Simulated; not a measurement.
# Cl2, r2SCAN: a self-consistent calculation at fixed positions

Program: an electronic-structure code (development build), plane waves with its own PAW datasets. The system is an isolated atom, molecule or cluster in a periodic box.

## Input

Lengths are in Å, energies in eV and positions fractional. Keys for the starting density, mixing and convergence are left out.

```yaml
crystal:
  lattice:
    - [10.488712, 0.0, 0.0]
    - [0.0, 10.488712, 0.0]
    - [0.0, 0.0, 10.488712]
  atoms:
    - { symbol: Cl, position: [0.5, 0.5, 0.412875075], spin: 1.0 }
    - { symbol: Cl, position: [0.5, 0.5, 0.587124925], spin: 1.0 }
kpoints:
  mp_grid: { grid: [1, 1, 1], shift: [0.0, 0.0, 0.0] }
magnetization:
  spin_polarized: true
scf:
  occupations: { method: gaussian, width: 0.0107 }
hamiltonian:
  pseudopotentials: { kind: paw }
  xc: r2scan
basis:
  ecutwfc: 500
```

## Result

- Free energy: -2166.6892 eV per cell, -1083.3446 eV per atom (its zero depends on the PAW datasets)
- Energy extrapolated to zero smearing: -2166.6892 eV per cell
- Valence electrons: 14
- k-points at the start of the run: 1
- Spin: collinear, with every site's spin moment under 0.01 μB

Electrons near each atom are the smooth valence density's integral over a sphere (radii in Å: Cl 1.28). The spheres may overlap, only waves up to 11 Å⁻¹ are summed, and the values aren't ionic charges.

| Atom | Electrons |
|---|---|
| Cl 1 | 6.50 |
| Cl 2 | 6.50 |

Long-wave Fourier components of the smooth valence density, as its integral over the cell times exp(-iG·r), in electrons:

| h k l | d, Å | Re | Im |
|---|---|---|---|
| 0 0 1 | 10.489 | -11.3 | 0.00 |
| 0 1 0 | 10.489 | -13.2 | 0.00 |
| 1 0 0 | 10.489 | -13.2 | 0.00 |
| 0 1 1 | 7.417 | 10.6 | 0.00 |
| 0 1 -1 | 7.417 | 10.6 | 0.00 |
| 1 0 1 | 7.417 | 10.6 | 0.00 |
| 1 0 -1 | 7.417 | 10.6 | 0.00 |
| 1 1 0 | 7.417 | 12.4 | 0.00 |
| 1 -1 0 | 7.417 | 12.4 | 0.00 |
| 1 1 1 | 6.056 | -10.0 | 0.00 |
| 1 1 -1 | 6.056 | -10.0 | 0.00 |
| 1 -1 1 | 6.056 | -10.0 | 0.00 |
| 1 -1 -1 | 6.056 | -10.0 | 0.00 |
| 0 0 2 | 5.244 | 5.08 | 0.00 |

This state isn't known to be the ground state.
